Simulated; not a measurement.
# SrB6PtZn3N, PBE: a self-consistent calculation at fixed positions

Program: an electronic-structure code (development build), plane waves with its own PAW datasets. The cell is a stack of two films. It was generated, and needn't be a real material.

## Input

Lengths are in Å, energies in eV and positions fractional. Keys for the starting density, mixing and convergence are left out.

```yaml
crystal:
  lattice:
    - [4.143484, -0.151089, -0.103572]
    - [-0.213672, 5.770437, -0.105036]
    - [-0.17032, -0.122137, 6.588753]
  atoms:
    - { symbol: Sr, position: [0.603785, 0.582471, 0.369083] }
    - { symbol: B, position: [0.073412, 0.984796, 0.251304] }
    - { symbol: B, position: [0.088584, 0.785398, 0.08872] }
    - { symbol: B, position: [0.746167, 0.11621, 0.369586] }
    - { symbol: B, position: [0.377749, 0.100507, 0.391665] }
    - { symbol: B, position: [0.079966, 0.475711, 0.092565] }
    - { symbol: B, position: [0.101099, 0.25419, 0.235924] }
    - { symbol: Pt, position: [0.524789, 0.109578, 0.820203] }
    - { symbol: Zn, position: [0.502585, 0.608133, 0.837191] }
    - { symbol: Zn, position: [0.090002, 0.340256, 0.636138] }
    - { symbol: Zn, position: [0.039027, 0.852687, 0.600071] }
    - { symbol: "N", position: [0.064668, 0.569343, 0.823401] }
kpoints:
  mp_grid: { grid: [4, 3, 3], shift: [0.5, 0.5, 0.0] }
magnetization:
  spin_polarized: false
scf:
  occupations: { method: cold, width: 0.0985 }
  lower_state_search: "off"
hamiltonian:
  pseudopotentials: { kind: paw }
  xc: pbe
basis:
  ecutwfc: 420
```

## Result

- Free energy: -27336.1551 eV per cell, -2278.0129 eV per atom (its zero depends on the PAW datasets)
- Energy extrapolated to zero smearing: -27336.1555 eV per cell
- Valence electrons: 87
- k-points at the start of the run: 18
- Spin: not polarised

Electrons near each atom are the smooth valence density's integral over a sphere (radii in Å: Sr 1.40, B 1.15, Pt 1.40, Zn 1.40, N 1.02). The spheres may overlap, only waves up to 11 Å⁻¹ are summed, and the values aren't ionic charges.

| Atom | Electrons |
|---|---|
| Sr 1 | 8.23 |
| B 2 | 3.75 |
| B 3 | 2.86 |
| B 4 | 3.10 |
| B 5 | 3.34 |
| B 6 | 2.96 |
| B 7 | 3.41 |
| Pt 8 | 16.73 |
| Zn 9 | 11.64 |
| Zn 10 | 11.88 |
| Zn 11 | 11.27 |
| N 12 | 4.95 |

Long-wave Fourier components of the smooth valence density, as its integral over the cell times exp(-iG·r), in electrons:

| h k l | d, Å | Re | Im |
|---|---|---|---|
| 0 0 1 | 6.579 | -6.23 | 25.3 |
| 0 1 0 | 5.755 | -2.01 | -1.28 |
| 0 1 -1 | 4.419 | -4.71 | -0.03 |
| 0 1 1 | 4.249 | 0.30 | 0.45 |
| 1 0 0 | 4.131 | -1.59 | -6.54 |
| 1 0 -1 | 3.585 | -18.8 | 6.50 |
| 1 -1 0 | 3.482 | 0.88 | -1.33 |
| 1 0 1 | 3.418 | -9.33 | -3.99 |
| 0 0 2 | 3.289 | -14.7 | 7.74 |
| 1 1 0 | 3.243 | -3.03 | 3.66 |
| 1 -1 -1 | 3.104 | -6.85 | 9.54 |
| 1 -1 1 | 3.051 | -9.78 | -6.15 |
| 1 1 -1 | 2.985 | 6.57 | 9.42 |
| 0 1 -2 | 2.906 | 1.40 | 8.32 |

This state isn't known to be the ground state.
